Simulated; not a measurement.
# P2Eu2Ge2, r2SCAN: a self-consistent calculation at fixed positions

Program: an electronic-structure code (development build), plane waves with its own PAW datasets. The cell is a known structure type with other elements put in, at an estimated volume. It was generated, and needn't be a real material.

## Input

Lengths are in Å, energies in eV and positions fractional. Keys for the starting density, mixing and convergence are left out.

```yaml
crystal:
  lattice:
    - [4.139098, 0.0, 0.0]
    - [0.0, 4.139098, 0.0]
    - [0.0, 0.0, 8.476914]
  atoms:
    - { symbol: P, position: [0.25, 0.25, 0.1681] }
    - { symbol: P, position: [0.75, 0.75, 0.8319] }
    - { symbol: Eu, position: [0.25, 0.25, 0.83066] }
    - { symbol: Eu, position: [0.75, 0.75, 0.16934] }
    - { symbol: Ge, position: [0.25, 0.25, 0.44808] }
    - { symbol: Ge, position: [0.75, 0.75, 0.55192] }
kpoints:
  mp_grid: { grid: [4, 4, 2], shift: [0.5, 0.5, 0.5] }
magnetization:
  spin_polarized: false
scf:
  occupations: { method: fermi_dirac }
hamiltonian:
  pseudopotentials: { kind: paw }
  xc: r2scan
basis:
  ecutwfc: 500
```

## Result

- Free energy: -27675.2663 eV per cell, -4612.5444 eV per atom (its zero depends on the PAW datasets)
- Energy extrapolated to zero smearing: -27675.1281 eV per cell
- Valence electrons: 72
- k-points at the start of the run: 16 (the crystal's symmetry wasn't imposed)
- Spin: not polarised

Electrons near each atom are the smooth valence density's integral over a sphere (radii in Å: P 1.39, Eu 1.40, Ge 1.40). The spheres may overlap, only waves up to 11 Å⁻¹ are summed, and the values aren't ionic charges.

| Atom | Electrons |
|---|---|
| P 1 | 4.65 |
| P 2 | 4.65 |
| Eu 3 | 14.75 |
| Eu 4 | 14.75 |
| Ge 5 | 12.75 |
| Ge 6 | 12.75 |

Long-wave Fourier components of the smooth valence density, as its integral over the cell times exp(-iG·r), in electrons:

| h k l | d, Å | Re | Im |
|---|---|---|---|
| 0 0 1 | 8.477 | -5.56 | 0.00 |
| 0 0 2 | 4.239 | 1.95 | 0.00 |
| 0 1 1 | 3.719 | 8.32 | 0.00 |
| 0 1 -1 | 3.719 | -8.32 | 0.00 |
| 1 0 1 | 3.719 | 8.32 | 0.00 |
| 1 0 -1 | 3.719 | -8.32 | 0.00 |
| 0 1 2 | 2.961 | 24.6 | 0.00 |
| 0 1 -2 | 2.961 | -24.6 | 0.00 |
| 1 0 2 | 2.961 | 24.6 | 0.00 |
| 1 0 -2 | 2.961 | -24.6 | 0.00 |
| 1 1 0 | 2.927 | -41.1 | 0.00 |
| 1 -1 0 | 2.927 | 41.1 | 0.00 |
| 0 0 3 | 2.826 | -32.2 | 0.00 |
| 1 1 1 | 2.767 | 7.30 | 0.00 |

This state isn't known to be the ground state.
